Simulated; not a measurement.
# GeI2, PBEsol: a self-consistent calculation at fixed positions

Program: an electronic-structure code (development build), plane waves with its own PAW datasets. The cell is a known structure type with other elements put in, at an estimated volume. It was generated, and needn't be a real material.

## Input

Lengths are in Å, energies in eV and positions fractional. Keys for the starting density, mixing and convergence are left out.

```yaml
crystal:
  lattice:
    - [0.0, 4.016496, 4.016496]
    - [4.016496, 0.0, 4.016496]
    - [4.016496, 4.016496, 0.0]
  atoms:
    - { symbol: Ge, position: [0.0, 0.0, 0.0] }
    - { symbol: I, position: [0.25, 0.25, 0.25] }
    - { symbol: I, position: [0.75, 0.75, 0.75] }
kpoints:
  mp_grid: { grid: [4, 4, 4], shift: [0.0, 0.0, 0.0] }
magnetization:
  spin_polarized: false
scf:
  occupations: { method: fermi_dirac }
  lower_state_search: "off"
hamiltonian:
  pseudopotentials: { kind: paw }
  xc: pbesol
basis:
  ecutwfc: 420
```

## Result

- Free energy: -19117.6805 eV per cell, -6372.5602 eV per atom (its zero depends on the PAW datasets)
- Energy extrapolated to zero smearing: -19117.6790 eV per cell
- Valence electrons: 48
- k-points at the start of the run: 8
- Spin: not polarised

Electrons near each atom are the smooth valence density's integral over a sphere (radii in Å: Ge 1.40, I 1.40). The spheres may overlap, only waves up to 11 Å⁻¹ are summed, and the values aren't ionic charges.

| Atom | Electrons |
|---|---|
| Ge 1 | 12.10 |
| I 2 | 14.96 |
| I 3 | 14.96 |

Long-wave Fourier components of the smooth valence density, as its integral over the cell times exp(-iG·r), in electrons:

| h k l | d, Å | Re | Im |
|---|---|---|---|
| 0 0 1 | 4.638 | 11.4 | 0.00 |
| 0 1 0 | 4.638 | 11.4 | 0.00 |
| 1 0 0 | 4.638 | 11.4 | 0.00 |
| 1 1 1 | 4.638 | 11.4 | 0.00 |
| 0 1 1 | 4.016 | -14.0 | 0.00 |
| 1 0 1 | 4.016 | -14.0 | 0.00 |
| 1 1 0 | 4.016 | -14.0 | 0.00 |
| 0 1 -1 | 2.840 | 28.4 | 0.00 |
| 1 0 -1 | 2.840 | 28.4 | 0.00 |
| 1 1 2 | 2.840 | 28.4 | 0.00 |
| 1 2 1 | 2.840 | 28.4 | 0.00 |
| 1 -1 0 | 2.840 | 28.4 | 0.00 |
| 2 1 1 | 2.840 | 28.4 | 0.00 |
| 0 1 2 | 2.422 | 8.33 | 0.00 |

This state isn't known to be the ground state.
